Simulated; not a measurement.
# AgPr, PBE: a self-consistent calculation at fixed positions

Program: an electronic-structure code (development build), plane waves with its own PAW datasets. The cell is a known structure type with other elements put in, at an estimated volume. It was generated, and needn't be a real material.

## Input

Lengths are in Å, energies in eV and positions fractional. Keys for the starting density, mixing and convergence are left out.

```yaml
crystal:
  lattice:
    - [3.736526, 0.0, 0.0]
    - [0.0, 3.736526, 0.0]
    - [0.0, 0.0, 3.736526]
  atoms:
    - { symbol: Ag, position: [0.0, 0.0, 0.0] }
    - { symbol: Pr, position: [0.5, 0.5, 0.5] }
kpoints:
  mp_grid: { grid: [5, 5, 5], shift: [0.5, 0.5, 0.5] }
magnetization:
  spin_polarized: false
scf:
  occupations: { method: fermi_dirac }
  lower_state_search: "off"
hamiltonian:
  pseudopotentials: { kind: paw }
  xc: pbe
basis:
  ecutwfc: 420
```

## Result

- Free energy: -14524.9251 eV per cell, -7262.4626 eV per atom (its zero depends on the PAW datasets)
- Energy extrapolated to zero smearing: -14524.6803 eV per cell
- Valence electrons: 32
- k-points at the start of the run: 10
- Spin: not polarised

Electrons near each atom are the smooth valence density's integral over a sphere (radii in Å: Ag 1.40, Pr 1.40). The spheres may overlap, only waves up to 11 Å⁻¹ are summed, and the values aren't ionic charges.

| Atom | Electrons |
|---|---|
| Ag 1 | 18.10 |
| Pr 2 | 10.40 |

Long-wave Fourier components of the smooth valence density, as its integral over the cell times exp(-iG·r), in electrons:

| h k l | d, Å | Re | Im |
|---|---|---|---|
| 0 0 1 | 3.736 | 7.23 | 0.00 |
| 0 1 0 | 3.736 | 7.23 | 0.00 |
| 1 0 0 | 3.736 | 7.23 | 0.00 |
| 0 1 1 | 2.642 | 15.9 | 0.00 |
| 0 1 -1 | 2.642 | 15.9 | 0.00 |
| 1 0 1 | 2.642 | 15.9 | 0.00 |
| 1 0 -1 | 2.642 | 15.9 | 0.00 |
| 1 1 0 | 2.642 | 15.9 | 0.00 |
| 1 -1 0 | 2.642 | 15.9 | 0.00 |
| 1 1 1 | 2.157 | 6.00 | 0.00 |
| 1 1 -1 | 2.157 | 6.00 | 0.00 |
| 1 -1 1 | 2.157 | 6.00 | 0.00 |
| 1 -1 -1 | 2.157 | 6.00 | 0.00 |
| 0 0 2 | 1.868 | 9.46 | 0.00 |

This state isn't known to be the ground state.
